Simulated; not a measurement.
# B3N6LiSr4, a composed functional: a self-consistent calculation at fixed positions

Program: an electronic-structure code (development build), plane waves with its own PAW datasets. The cell is a known structure type with other elements put in, at an estimated volume, with no exact symmetry. It was generated, and needn't be a real material.

## Input

Lengths are in Å, energies in eV and positions fractional. Keys for the starting density, mixing and convergence are left out.

```yaml
crystal:
  lattice:
    - [-3.75996656, 3.77802036, 3.86629779]
    - [4.01661889, -3.73496501, 4.07989376]
    - [3.79617541, 3.77117387, -3.82324244]
  atoms:
    - { symbol: B, position: [0.973476, 0.492377, 0.48073] }
    - { symbol: B, position: [0.497455, 0.998167, 0.485039] }
    - { symbol: B, position: [0.509803, 0.49562, 0.001661] }
    - { symbol: "N", position: [0.019162, 0.340449, 0.338375] }
    - { symbol: "N", position: [0.308142, 0.99431, 0.321343] }
    - { symbol: "N", position: [0.977996, 0.656835, 0.67664] }
    - { symbol: "N", position: [0.690452, 0.04143, 0.721832] }
    - { symbol: "N", position: [0.334707, 0.323202, 0.992879] }
    - { symbol: "N", position: [0.691379, 0.66607, 0.981792] }
    - { symbol: Li, position: [0.997357, 0.993883, 0.005223] }
    - { symbol: Sr, position: [0.51502, 0.493969, 0.49428] }
    - { symbol: Sr, position: [0.493153, 0.005764, 0.996113] }
    - { symbol: Sr, position: [0.997522, 0.997056, 0.520776] }
    - { symbol: Sr, position: [0.006524, 0.497354, 0.994072] }
kpoints:
  mp_grid: { grid: [4, 3, 4], shift: [0.5, 0.0, 0.5] }
magnetization:
  spin_polarized: false
scf:
  occupations: { method: fermi_dirac, width: 0.0229 }
  lower_state_search: "off"
hamiltonian:
  pseudopotentials: { kind: paw }
  xc: { exchange: rpw86, correlation: lyp }
basis:
  ecutwfc: 420
```

## Result

- Free energy: -17356.5519 eV per cell, -1239.7537 eV per atom (its zero depends on the PAW datasets)
- Energy extrapolated to zero smearing: -17356.5519 eV per cell
- Valence electrons: 82
- k-points at the start of the run: 24
- Spin: not polarised

Electrons near each atom are the smooth valence density's integral over a sphere (radii in Å: B 1.15, N 1.02, Li 1.40, Sr 1.40). The spheres may overlap, only waves up to 11 Å⁻¹ are summed, and the values aren't ionic charges.

| Atom | Electrons |
|---|---|
| B 1 | 4.23 |
| B 2 | 3.99 |
| B 3 | 3.95 |
| N 4 | 5.04 |
| N 5 | 5.07 |
| N 6 | 5.03 |
| N 7 | 4.89 |
| N 8 | 5.08 |
| N 9 | 4.90 |
| Li 10 | 2.54 |
| Sr 11 | 8.03 |
| Sr 12 | 8.02 |
| Sr 13 | 8.01 |
| Sr 14 | 8.05 |

Long-wave Fourier components of the smooth valence density, as its integral over the cell times exp(-iG·r), in electrons:

| h k l | d, Å | Re | Im |
|---|---|---|---|
| 0 1 0 | 5.752 | -0.22 | -1.85 |
| 1 0 0 | 5.498 | 2.13 | 1.16 |
| 0 0 1 | 5.449 | 2.29 | 1.98 |
| 0 1 -1 | 5.440 | 1.33 | -0.65 |
| 1 -1 0 | 5.401 | 0.81 | -3.30 |
| 1 0 -1 | 5.390 | 2.34 | -1.02 |
| 1 1 -1 | 3.967 | -5.19 | 1.68 |
| 1 -1 -1 | 3.900 | -5.19 | 0.40 |
| 1 -1 1 | 3.774 | -5.33 | 0.56 |
| 1 1 0 | 3.291 | -10.8 | 0.06 |
| 0 1 1 | 3.261 | -8.16 | 0.64 |
| 0 2 -1 | 3.256 | -12.9 | -0.91 |
| 1 -2 0 | 3.228 | -11.8 | -0.51 |
| 1 0 1 | 3.176 | -13.2 | 0.67 |

This state isn't known to be the ground state.
